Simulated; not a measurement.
# Ce2Cu10, PBE: a self-consistent calculation at fixed positions

Program: an electronic-structure code (development build), plane waves with its own PAW datasets. The cell matches entry 1524545 of the Crystallography Open Database, at 1.042 times its volume per atom.

## Input

Lengths are in Å, energies in eV and positions fractional. Keys for the starting density, mixing and convergence are left out.

```yaml
crystal:
  lattice:
    - [5.20103636, 0.0, 0.0]
    - [-2.60051818, 4.50423332, 0.0]
    - [0.0, 0.0, 8.36058233]
  atoms:
    - { symbol: Ce, position: [0.0, 0.0, 0.0], spin: 1.0 }
    - { symbol: Ce, position: [0.0, 0.0, 0.5], spin: -1.0 }
    - { symbol: Cu, position: [0.3333, 0.6667, 0.0], spin: 1.0 }
    - { symbol: Cu, position: [0.3333, 0.6667, 0.5], spin: -1.0 }
    - { symbol: Cu, position: [0.6666, 0.3333, 0.0], spin: 1.0 }
    - { symbol: Cu, position: [0.6666, 0.3333, 0.5], spin: -1.0 }
    - { symbol: Cu, position: [0.5, 0.0, 0.25], spin: 1.0 }
    - { symbol: Cu, position: [0.5, 0.0, 0.75], spin: -1.0 }
    - { symbol: Cu, position: [0.5, 0.5, 0.25], spin: 1.0 }
    - { symbol: Cu, position: [0.5, 0.5, 0.75], spin: -1.0 }
    - { symbol: Cu, position: [0.0, 0.5, 0.25], spin: 1.0 }
    - { symbol: Cu, position: [0.0, 0.5, 0.75], spin: -1.0 }
kpoints:
  mp_grid: { grid: [4, 4, 2], shift: [0.0, 0.0, 0.5] }
magnetization:
  spin_polarized: true
scf:
  occupations: { method: gaussian, width: 0.026 }
hamiltonian:
  pseudopotentials: { kind: paw }
  xc: pbe
basis:
  ecutwfc: 420
```

## Result

- Free energy: -79403.9613 eV per cell, -6616.9968 eV per atom (its zero depends on the PAW datasets)
- Energy extrapolated to zero smearing: -79403.9602 eV per cell
- Valence electrons: 214
- k-points at the start of the run: 10
- Spin: collinear

Electrons near each atom are the smooth valence density's integral over a sphere (radii in Å: Ce 1.40, Cu 1.40). The spheres may overlap, only waves up to 11 Å⁻¹ are summed, and the values aren't ionic charges. The spin moments are the program's own, from other spheres that don't overlap.

| Atom | Electrons | Spin moment, μB |
|---|---|---|
| Ce 1 | 9.23 | 0.66 |
| Ce 2 | 9.23 | -0.66 |
| Cu 3 | 18.61 | 0.00 |
| Cu 4 | 18.61 | 0.00 |
| Cu 5 | 18.61 | 0.00 |
| Cu 6 | 18.61 | 0.00 |
| Cu 7 | 18.60 | 0.00 |
| Cu 8 | 18.60 | 0.00 |
| Cu 9 | 18.60 | 0.00 |
| Cu 10 | 18.60 | 0.00 |
| Cu 11 | 18.60 | 0.00 |
| Cu 12 | 18.60 | 0.00 |

Long-wave Fourier components of the smooth valence density, as its integral over the cell times exp(-iG·r), in electrons:

| h k l | d, Å | Re | Im |
|---|---|---|---|
| 0 1 0 | 4.504 | -51.9 | 0.00 |
| 1 0 0 | 4.504 | -51.9 | -0.01 |
| 1 -1 0 | 4.504 | -51.9 | -0.01 |
| 0 0 2 | 4.180 | -18.6 | 0.00 |
| 0 1 2 | 3.064 | 9.46 | 0.00 |
| 0 1 -2 | 3.064 | 9.46 | 0.00 |
| 1 0 2 | 3.064 | 9.44 | -0.01 |
| 1 0 -2 | 3.064 | 9.44 | -0.01 |
| 1 -1 2 | 3.064 | 9.44 | -0.01 |
| 1 -1 -2 | 3.064 | 9.44 | -0.01 |
| 1 1 0 | 2.600 | 33.8 | 0.02 |
| 1 -2 0 | 2.600 | 33.8 | 0.02 |
| 2 -1 0 | 2.600 | 33.8 | 0.03 |
| 0 2 0 | 2.252 | 54.2 | 0.00 |

This state isn't known to be the ground state. An open f shell has many self-consistent states, and a run often ends in a higher one.
